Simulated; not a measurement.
# Tm3Mg4, a composed functional: a self-consistent calculation at fixed positions

Program: an electronic-structure code (development build), plane waves with its own PAW datasets. The cell is a crystal's, with a point defect. It was generated, and needn't be a real material.

## Input

Lengths are in Å, energies in eV and positions fractional. Keys for the starting density, mixing and convergence are left out.

```yaml
crystal:
  lattice:
    - [7.385118, -0.016414, 0.015955]
    - [-0.016414, 7.455802, 0.005496]
    - [0.007978, 0.002748, 3.728155]
  atoms:
    - { symbol: Tm, position: [0.242804, 0.216999, 0.424987] }
    - { symbol: Tm, position: [0.722294, 0.266703, 0.59192] }
    - { symbol: Tm, position: [0.784071, 0.758805, 0.570041] }
    - { symbol: Mg, position: [0.013568, 0.987689, 0.943396] }
    - { symbol: Mg, position: [0.016357, 0.543067, 0.999237] }
    - { symbol: Mg, position: [0.470533, 0.015369, 0.09742] }
    - { symbol: Mg, position: [0.476432, 0.497903, 0.936244] }
kpoints:
  mp_grid: { grid: [3, 3, 5], shift: [0.0, 0.5, 0.5] }
magnetization:
  spin_polarized: false
scf:
  occupations: { method: fermi_dirac }
  lower_state_search: standard
hamiltonian:
  pseudopotentials: { kind: paw }
  xc: { exchange: r2scan, correlation: pbesol }
basis:
  ecutwfc: 500
```

## Result

- Free energy: -46510.3109 eV per cell, -6644.3301 eV per atom (its zero depends on the PAW datasets)
- Energy extrapolated to zero smearing: -46509.8578 eV per cell
- Valence electrons: 109
- k-points at the start of the run: 23
- Spin: not polarised

Electrons near each atom are the smooth valence density's integral over a sphere (radii in Å: Tm 1.40, Mg 1.40). The spheres may overlap, only waves up to 11 Å⁻¹ are summed, and the values aren't ionic charges.

| Atom | Electrons |
|---|---|
| Tm 1 | 20.92 |
| Tm 2 | 20.84 |
| Tm 3 | 20.89 |
| Mg 4 | 8.98 |
| Mg 5 | 8.88 |
| Mg 6 | 8.97 |
| Mg 7 | 8.87 |

Long-wave Fourier components of the smooth valence density, as its integral over the cell times exp(-iG·r), in electrons:

| h k l | d, Å | Re | Im |
|---|---|---|---|
| 0 1 0 | 7.456 | 3.62 | -18.6 |
| 1 0 0 | 7.385 | 1.98 | 15.6 |
| 1 -1 0 | 5.258 | 20.4 | -16.0 |
| 1 1 0 | 5.235 | -18.0 | 5.44 |
| 0 0 1 | 3.728 | -17.7 | 10.4 |
| 0 2 0 | 3.728 | -21.0 | -5.61 |
| 2 0 0 | 3.692 | -19.9 | 1.95 |
| 0 1 1 | 3.337 | -9.37 | 8.39 |
| 1 0 1 | 3.334 | -23.3 | -13.5 |
| 1 -2 0 | 3.334 | 10.1 | -18.6 |
| 0 1 -1 | 3.333 | 2.57 | 21.8 |
| 1 0 -1 | 3.322 | 23.7 | -20.5 |
| 1 2 0 | 3.322 | -14.6 | -22.5 |
| 2 -1 0 | 3.315 | 10.7 | -16.8 |

This state isn't known to be the ground state.
